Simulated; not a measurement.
# S4, PBE: a self-consistent calculation at fixed positions

Program: an electronic-structure code (development build), plane waves with its own PAW datasets. The cell is a known structure type with other elements put in, at an estimated volume. It was generated, and needn't be a real material.

## Input

Lengths are in Å, energies in eV and positions fractional. Keys for the starting density, mixing and convergence are left out.

```yaml
crystal:
  lattice:
    - [1.554293, 2.692112, 0.0]
    - [-1.554293, 2.692112, 0.0]
    - [0.0, 0.0, 10.066663]
  atoms:
    - { symbol: S, position: [0.0, 0.0, 0.0] }
    - { symbol: S, position: [0.0, 0.0, 0.5] }
    - { symbol: S, position: [0.33333, 0.33334, 0.75] }
    - { symbol: S, position: [0.66666, 0.66667, 0.25] }
kpoints:
  mp_grid: { grid: [7, 7, 2], shift: [0.0, 0.0, 0.0] }
magnetization:
  spin_polarized: false
scf:
  occupations: { method: gaussian, width: 0.1015 }
  lower_state_search: "off"
hamiltonian:
  pseudopotentials: { kind: paw }
  xc: pbe
basis:
  ecutwfc: 420
```

## Result

- Free energy: -3602.1440 eV per cell, -900.5360 eV per atom (its zero depends on the PAW datasets)
- Energy extrapolated to zero smearing: -3602.1296 eV per cell
- Valence electrons: 24
- k-points at the start of the run: 16
- Spin: not polarised

Electrons near each atom are the smooth valence density's integral over a sphere (radii in Å: S 1.32). The spheres may overlap, only waves up to 11 Å⁻¹ are summed, and the values aren't ionic charges.

| Atom | Electrons |
|---|---|
| S 1 | 4.75 |
| S 2 | 4.75 |
| S 3 | 4.76 |
| S 4 | 4.76 |

Long-wave Fourier components of the smooth valence density, as its integral over the cell times exp(-iG·r), in electrons:

| h k l | d, Å | Re | Im |
|---|---|---|---|
| 0 1 0 | 2.692 | 1.96 | 0.00 |
| 1 0 0 | 2.692 | 1.96 | 0.00 |
| 1 1 0 | 2.692 | 1.96 | 0.00 |
| 0 1 1 | 2.601 | 3.17 | 0.00 |
| 0 1 -1 | 2.601 | -3.17 | 0.00 |
| 1 0 1 | 2.601 | 3.17 | 0.00 |
| 1 0 -1 | 2.601 | -3.17 | 0.00 |
| 1 1 1 | 2.601 | -3.17 | 0.00 |
| 1 1 -1 | 2.601 | 3.17 | 0.00 |
| 0 0 4 | 2.517 | 6.76 | 0.00 |
| 0 1 2 | 2.374 | 4.30 | 0.00 |
| 0 1 -2 | 2.374 | 4.30 | 0.00 |
| 1 0 2 | 2.374 | 4.30 | 0.00 |
| 1 0 -2 | 2.374 | 4.30 | 0.00 |

This state isn't known to be the ground state.
